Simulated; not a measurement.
# Zr, LDA: a self-consistent calculation at fixed positions

Program: an electronic-structure code (development build), plane waves with its own PAW datasets. The system is an isolated atom, molecule or cluster in a periodic box.

## Input

Lengths are in Å, energies in eV and positions fractional. Keys for the starting density, mixing and convergence are left out.

```yaml
crystal:
  lattice:
    - [10.388262, 0.0, 0.0]
    - [0.0, 10.208786, 0.0]
    - [0.0, 0.0, 8.495944]
  atoms:
    - { symbol: Zr, position: [0.131264, 0.564904, 0.578187] }
kpoints:
  mp_grid: { grid: [1, 1, 1], shift: [0.0, 0.0, 0.0] }
magnetization:
  spin_polarized: false
scf:
  occupations: { method: fermi_dirac, width: 0.0148 }
  lower_state_search: "off"
hamiltonian:
  pseudopotentials: { kind: paw }
  xc: lda
basis:
  ecutwfc: 420
```

## Result

- Free energy: -4069.4916 eV per cell, -4069.4916 eV per atom (its zero depends on the PAW datasets)
- Energy extrapolated to zero smearing: -4069.4548 eV per cell
- Valence electrons: 12
- k-points at the start of the run: 1
- Spin: not polarised

Electrons near each atom are the smooth valence density's integral over a sphere (radii in Å: Zr 1.40). The spheres may overlap, only waves up to 11 Å⁻¹ are summed, and the values aren't ionic charges.

| Atom | Electrons |
|---|---|
| Zr 1 | 9.68 |

Long-wave Fourier components of the smooth valence density, as its integral over the cell times exp(-iG·r), in electrons:

| h k l | d, Å | Re | Im |
|---|---|---|---|
| 1 0 0 | 10.388 | 7.50 | -8.11 |
| 0 1 0 | 10.209 | -10.1 | 4.37 |
| 0 0 1 | 8.496 | -9.35 | 5.01 |
| 1 1 0 | 7.281 | -3.39 | 9.63 |
| 1 -1 0 | 7.281 | -9.34 | 4.14 |
| 1 0 1 | 6.577 | -2.49 | 9.55 |
| 1 0 -1 | 6.577 | -9.32 | 3.23 |
| 0 1 1 | 6.530 | 6.12 | -7.70 |
| 0 1 -1 | 6.530 | 9.80 | 0.82 |
| 1 1 1 | 5.529 | -1.40 | -9.09 |
| 1 1 -1 | 5.529 | 6.78 | -6.21 |
| 1 -1 1 | 5.529 | 5.66 | -7.25 |
| 1 -1 -1 | 5.529 | 9.18 | 0.68 |
| 2 0 0 | 5.194 | -0.70 | -8.92 |

This state isn't known to be the ground state.
